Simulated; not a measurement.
# Li2PbCd, a composed functional with spin-orbit coupling: a self-consistent calculation at fixed positions

Program: an electronic-structure code (development build), plane waves with its own PAW datasets. The cell matches entry 1524769 of the Crystallography Open Database, at 1.001 times its volume per atom.

## Input

Lengths are in Å, energies in eV and positions fractional. Keys for the starting density, mixing and convergence are left out.

```yaml
crystal:
  lattice:
    - [0.0, 3.419511, 3.419511]
    - [3.419511, 0.0, 3.419511]
    - [3.419511, 3.419511, 0.0]
  atoms:
    - { symbol: Li, position: [0.25, 0.25, 0.25] }
    - { symbol: Pb, position: [0.0, 0.0, 0.0] }
    - { symbol: Cd, position: [0.75, 0.75, 0.75] }
    - { symbol: Li, position: [0.5, 0.5, 0.5] }
kpoints:
  mp_grid: { grid: [3, 3, 3], shift: [0, 0, 0] }
magnetization:
  noncollinear: true
  spin_orbit: true
scf:
  occupations: { method: gaussian, width: 0.0328 }
hamiltonian:
  pseudopotentials: { kind: paw_fr }
  xc: { exchange: pbe, correlation: pbe, exx: { coeff: 0.231 } }
basis:
  ecutwfc: 420
```

## Result

The hybrid ran on the mesh above. Its free energy and density were then corrected to a 5×5×5 mesh, by adding the change that a PBE run showed between the two meshes.

- Free energy: -20586.9627 eV per cell, -5146.7407 eV per atom (its zero depends on the PAW datasets)
- Valence electrons: 40
- k-points at the start of the run: 4
- Spin: spinor wavefunctions, with every site's spin moment under 0.01 μB

Electrons near each atom are the smooth valence density's integral over a sphere (radii in Å: Li 1.40, Pb 1.40, Cd 1.40). The spheres may overlap, only waves up to 11 Å⁻¹ are summed, and the values aren't ionic charges.

| Atom | Electrons |
|---|---|
| Li 1 | 2.58 |
| Pb 2 | 12.21 |
| Cd 3 | 18.76 |
| Li 4 | 2.51 |

Long-wave Fourier components of the smooth valence density, as its integral over the cell times exp(-iG·r), in electrons:

| h k l | d, Å | Re | Im |
|---|---|---|---|
| 0 0 1 | 3.949 | 7.51 | 13.6 |
| 0 1 0 | 3.949 | 7.51 | 13.6 |
| 1 0 0 | 3.949 | 7.51 | 13.6 |
| 1 1 1 | 3.949 | 7.51 | -13.6 |
| 0 1 1 | 3.420 | -6.05 | 0.00 |
| 1 0 1 | 3.420 | -6.05 | 0.00 |
| 1 1 0 | 3.420 | -6.05 | 0.00 |
| 0 1 -1 | 2.418 | 20.2 | 0.00 |
| 1 0 -1 | 2.418 | 20.2 | 0.00 |
| 1 1 2 | 2.418 | 20.2 | 0.00 |
| 1 -1 0 | 2.418 | 20.2 | 0.00 |
| 1 2 1 | 2.418 | 20.2 | 0.00 |
| 2 1 1 | 2.418 | 20.2 | 0.00 |
| 0 1 2 | 2.062 | 2.91 | -8.06 |

This state isn't known to be the ground state.
